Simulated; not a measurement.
# CoLiO2, BLYP with spin-orbit coupling: a self-consistent calculation at fixed positions

Program: an electronic-structure code (development build), plane waves with its own PAW datasets. The cell is a known structure type with other elements put in, at an estimated volume. It was generated, and needn't be a real material.

## Input

Lengths are in Å, energies in eV and positions fractional. Keys for the starting density, mixing and convergence are left out.

```yaml
crystal:
  lattice:
    - [2.988695, 0.0, 0.0]
    - [-1.494347, 0.862763, 4.717258]
    - [1.494347, -2.588289, 0.0]
  atoms:
    - { symbol: Co, position: [0.0, 0.0, 0.0], spin: 3, spin_axis: [0.5, -0.86603, 0.0] }
    - { symbol: Li, position: [0.5, 0.5, 0.5] }
    - { symbol: O, position: [0.25, 0.75, 0.25] }
    - { symbol: O, position: [0.75, 0.25, 0.75] }
kpoints:
  mp_grid: { grid: [7, 4, 7], shift: [0.5, 0.5, 0.5] }
magnetization:
  noncollinear: true
  spin_orbit: true
scf:
  occupations: { method: fermi_dirac, width: 0.0746 }
hamiltonian:
  pseudopotentials: { kind: paw_fr }
  xc: blyp
basis:
  ecutwfc: 420
```

## Result

- Free energy: -6479.1047 eV per cell, -1619.7762 eV per atom (its zero depends on the PAW datasets)
- Energy extrapolated to zero smearing: -6479.1043 eV per cell
- Valence electrons: 32
- k-points at the start of the run: 98
- Spin: spinor wavefunctions, with every site's spin moment under 0.01 μB

Electrons near each atom are the smooth valence density's integral over a sphere (radii in Å: Co 1.39, Li 1.40, O 0.95). The spheres may overlap, only waves up to 11 Å⁻¹ are summed, and the values aren't ionic charges.

| Atom | Electrons |
|---|---|
| Co 1 | 16.69 |
| Li 2 | 3.40 |
| O 3 | 5.59 |
| O 4 | 5.59 |

Long-wave Fourier components of the smooth valence density, as its integral over the cell times exp(-iG·r), in electrons:

| h k l | d, Å | Re | Im |
|---|---|---|---|
| 0 1 0 | 4.717 | 12.3 | 0.00 |
| 0 0 1 | 2.546 | 9.70 | 0.00 |
| 1 0 0 | 2.546 | 9.70 | 0.00 |
| 1 -1 1 | 2.546 | 9.70 | 0.00 |
| 0 1 -1 | 2.431 | 5.19 | 0.00 |
| 1 -1 0 | 2.431 | 5.19 | 0.00 |
| 1 0 1 | 2.431 | 5.19 | 0.00 |
| 0 2 0 | 2.359 | 5.21 | 0.00 |
| 0 1 1 | 2.089 | 17.8 | 0.00 |
| 1 1 0 | 2.089 | 17.8 | 0.00 |
| 1 -2 1 | 2.089 | 17.8 | 0.00 |
| 0 2 -1 | 1.910 | 7.78 | 0.00 |
| 1 -2 0 | 1.910 | 7.78 | 0.00 |
| 1 1 1 | 1.910 | 7.78 | 0.00 |

This state isn't known to be the ground state.
